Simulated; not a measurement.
# Yb2As2, PBEsol: a self-consistent calculation at fixed positions

Program: an electronic-structure code (development build), plane waves with its own PAW datasets. The cell is a known structure type with other elements put in, at an estimated volume. It was generated, and needn't be a real material.

## Input

Lengths are in Å, energies in eV and positions fractional. Keys for the starting density, mixing and convergence are left out.

```yaml
crystal:
  lattice:
    - [2.8213914, 2.8213914, 0.0]
    - [-2.8213914, 2.8213914, 0.0]
    - [0.0, 0.0, 5.6427828]
  atoms:
    - { symbol: Yb, position: [0.0, 0.0, 0.0], spin: 1.0 }
    - { symbol: Yb, position: [0.5, 0.5, 0.5], spin: 1.0 }
    - { symbol: As, position: [0.0, 0.0, 0.5] }
    - { symbol: As, position: [0.5, 0.5, 0.0] }
kpoints:
  mp_grid: { grid: [5, 5, 3], shift: [0.0, 0.0, 0.5] }
magnetization:
  spin_polarized: true
scf:
  occupations: { method: fermi_dirac }
hamiltonian:
  pseudopotentials: { kind: paw }
  xc: pbesol
basis:
  ecutwfc: 420
```

## Result

- Free energy: -36983.8572 eV per cell, -9245.9643 eV per atom (its zero depends on the PAW datasets)
- Energy extrapolated to zero smearing: -36983.7289 eV per cell
- Valence electrons: 78
- k-points at the start of the run: 12
- Spin: collinear, with every site's spin moment under 0.01 μB

Electrons near each atom are the smooth valence density's integral over a sphere (radii in Å: Yb 1.40, As 1.40). The spheres may overlap, only waves up to 11 Å⁻¹ are summed, and the values aren't ionic charges.

| Atom | Electrons |
|---|---|
| Yb 1 | 22.10 |
| Yb 2 | 22.10 |
| As 3 | 14.23 |
| As 4 | 14.23 |

Long-wave Fourier components of the smooth valence density, as its integral over the cell times exp(-iG·r), in electrons:

| h k l | d, Å | Re | Im |
|---|---|---|---|
| 0 1 1 | 3.258 | 13.0 | 0.00 |
| 0 1 -1 | 3.258 | 13.0 | 0.00 |
| 1 0 1 | 3.258 | 13.0 | 0.00 |
| 1 0 -1 | 3.258 | 13.0 | 0.00 |
| 0 0 2 | 2.821 | 50.9 | 0.00 |
| 1 1 0 | 2.821 | 50.9 | 0.00 |
| 1 -1 0 | 2.821 | 50.9 | 0.00 |
| 0 2 0 | 1.995 | 37.8 | 0.00 |
| 1 1 2 | 1.995 | 37.8 | 0.00 |
| 1 1 -2 | 1.995 | 37.8 | 0.00 |
| 1 -1 2 | 1.995 | 37.8 | 0.00 |
| 1 -1 -2 | 1.995 | 37.8 | 0.00 |
| 2 0 0 | 1.995 | 37.8 | 0.00 |
| 0 1 3 | 1.701 | 7.59 | 0.00 |

This state isn't known to be the ground state.
